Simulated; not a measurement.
# Ni2SrSb2, PBE: a self-consistent calculation at fixed positions

Program: an electronic-structure code (development build), plane waves with its own PAW datasets. The cell is strained, with displaced atoms. It was generated, and needn't be a real material.

## Input

Lengths are in Å, energies in eV and positions fractional. Keys for the starting density, mixing and convergence are left out.

```yaml
crystal:
  lattice:
    - [0.009532, 4.43512, -0.03207]
    - [4.368561, 0.009532, -0.01903]
    - [2.212035, 2.261067, -5.426943]
  atoms:
    - { symbol: Ni, position: [0.759712, 0.20404, 0.522864] }
    - { symbol: Ni, position: [0.243754, 0.751256, 0.508703] }
    - { symbol: Sr, position: [0.020949, 0.029839, 0.992976] }
    - { symbol: Sb, position: [0.407989, 0.398224, 0.257205] }
    - { symbol: Sb, position: [0.653073, 0.62841, 0.751965] }
kpoints:
  mp_grid: { grid: [5, 5, 4], shift: [0.5, 0.0, 0.0] }
magnetization:
  spin_polarized: false
scf:
  occupations: { method: cold, width: 0.0814 }
  lower_state_search: "off"
hamiltonian:
  pseudopotentials: { kind: paw }
  xc: pbe
basis:
  ecutwfc: 420
```

## Result

- Free energy: -28194.6955 eV per cell, -5638.9391 eV per atom (its zero depends on the PAW datasets)
- Energy extrapolated to zero smearing: -28194.6967 eV per cell
- Valence electrons: 76
- k-points at the start of the run: 51
- Spin: not polarised

Electrons near each atom are the smooth valence density's integral over a sphere (radii in Å: Ni 1.38, Sr 1.40, Sb 1.40). The spheres may overlap, only waves up to 11 Å⁻¹ are summed, and the values aren't ionic charges.

| Atom | Electrons |
|---|---|
| Ni 1 | 17.68 |
| Ni 2 | 17.66 |
| Sr 3 | 8.07 |
| Sb 4 | 13.32 |
| Sb 5 | 13.39 |

Long-wave Fourier components of the smooth valence density, as the integral over the cell of the density times exp(-iG·r), in electrons:

| h k l | d, Å | Re | Im |
|---|---|---|---|
| 0 0 1 | 5.401 | -25.6 | 3.60 |
| 1 0 1 | 4.123 | -11.4 | 3.08 |
| 1 0 0 | 4.082 | -7.72 | 2.16 |
| 0 1 1 | 4.062 | -11.1 | 0.56 |
| 0 1 0 | 4.038 | -5.70 | 0.83 |
| 1 1 1 | 3.119 | -5.74 | -7.67 |
| 1 -1 0 | 3.106 | -4.01 | 2.42 |
| 1 0 2 | 2.815 | 19.9 | -4.02 |
| 0 1 2 | 2.790 | 18.4 | -2.32 |
| 1 0 -1 | 2.776 | 15.5 | -2.65 |
| 0 1 -1 | 2.767 | 10.2 | -2.77 |
| 1 1 2 | 2.720 | 28.1 | -2.09 |
| 0 0 2 | 2.700 | 12.9 | -3.79 |
| 1 -1 1 | 2.697 | 28.7 | -5.90 |

This state isn't known to be the ground state. Spin polarisation was switched off, and a magnetic state may lie much lower.
